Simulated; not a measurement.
# Bi2Hg6PtReBa2O6Ca, PBE: a self-consistent calculation at fixed positions

Program: an electronic-structure code (development build), plane waves with its own PAW datasets. The cell is a stack of two films. It was generated, and needn't be a real material.

## Input

Lengths are in Å, energies in eV and positions fractional. Keys for the starting density, mixing and convergence are left out.

```yaml
crystal:
  lattice:
    - [6.278374, 0.0185, 0.067644]
    - [3.123144, -5.46294, 0.045238]
    - [0.118907, -0.023139, 11.150384]
  atoms:
    - { symbol: Bi, position: [0.926663, 0.52199, 0.406795] }
    - { symbol: Bi, position: [0.222943, 0.872557, 0.135874] }
    - { symbol: Hg, position: [0.428302, 0.504348, 0.422749] }
    - { symbol: Hg, position: [0.769173, 0.8427, 0.169064] }
    - { symbol: Hg, position: [0.699982, 0.388946, 0.125016] }
    - { symbol: Hg, position: [0.381701, 0.08895, 0.423401] }
    - { symbol: Hg, position: [0.891435, 0.061797, 0.420495] }
    - { symbol: Hg, position: [0.304272, 0.356671, 0.136125] }
    - { symbol: Pt, position: [0.590004, 0.265285, 0.287357] }
    - { symbol: Re, position: [0.022711, 0.553746, 0.769221] }
    - { symbol: Ba, position: [0.691602, 0.179471, 0.83554] }
    - { symbol: Ba, position: [0.311122, 0.864721, 0.636046] }
    - { symbol: O, position: [0.243699, 0.652975, 0.802859] }
    - { symbol: O, position: [0.318075, 0.360317, 0.637915] }
    - { symbol: O, position: [0.833337, 0.420053, 0.682197] }
    - { symbol: O, position: [0.686554, 0.743792, 0.819294] }
    - { symbol: O, position: [0.160697, 0.237883, 0.819648] }
    - { symbol: O, position: [0.801938, 0.872366, 0.659495] }
    - { symbol: Ca, position: [0.36679, 0.860119, 0.922687] }
kpoints:
  mp_grid: { grid: [4, 4, 2], shift: [0.0, 0.5, 0.5] }
magnetization:
  spin_polarized: false
scf:
  occupations: { method: fermi_dirac }
  lower_state_search: "off"
hamiltonian:
  pseudopotentials: { kind: paw }
  xc: pbe
basis:
  ecutwfc: 420
```

## Result

- Free energy: -148172.6120 eV per cell, -7798.5585 eV per atom (its zero depends on the PAW datasets)
- Energy extrapolated to zero smearing: -148172.4810 eV per cell
- Valence electrons: 249
- k-points at the start of the run: 16
- Spin: not polarised

Electrons near each atom are the smooth valence density's integral over a sphere (radii in Å: Bi 1.40, Hg 1.40, Pt 1.40, Re 1.40, Ba 1.40, O 0.95, Ca 1.40). The spheres may overlap, only waves up to 11 Å⁻¹ are summed, and the values aren't ionic charges.

| Atom | Electrons |
|---|---|
| Bi 1 | 12.73 |
| Bi 2 | 12.97 |
| Hg 3 | 19.50 |
| Hg 4 | 18.62 |
| Hg 5 | 19.08 |
| Hg 6 | 18.76 |
| Hg 7 | 18.89 |
| Hg 8 | 18.85 |
| Pt 9 | 18.84 |
| Re 10 | 14.37 |
| Ba 11 | 7.37 |
| Ba 12 | 7.44 |
| O 13 | 5.78 |
| O 14 | 5.48 |
| O 15 | 5.57 |
| O 16 | 5.70 |
| O 17 | 5.72 |
| O 18 | 5.51 |
| Ca 19 | 8.90 |

Long-wave Fourier components of the smooth valence density, as its integral over the cell times exp(-iG·r), in electrons:

| h k l | d, Å | Re | Im |
|---|---|---|---|
| 0 0 1 | 11.148 | -15.8 | -43.1 |
| 0 0 2 | 5.574 | -23.3 | 5.54 |
| 0 1 0 | 5.472 | -12.3 | -19.4 |
| 1 0 0 | 5.459 | -19.0 | 2.91 |
| 1 1 0 | 5.431 | 3.61 | 25.2 |
| 1 0 1 | 4.935 | 14.6 | 26.7 |
| 1 1 1 | 4.923 | 18.7 | -29.6 |
| 0 1 1 | 4.920 | -30.9 | 8.58 |
| 0 1 -1 | 4.904 | 21.7 | 19.2 |
| 1 0 -1 | 4.871 | -16.3 | -24.6 |
| 1 1 -1 | 4.843 | -20.9 | 13.1 |
| 1 0 2 | 3.933 | -4.93 | -19.9 |
| 1 1 2 | 3.931 | 15.8 | -17.7 |
| 0 1 2 | 3.913 | 23.7 | 6.37 |

This state isn't known to be the ground state.
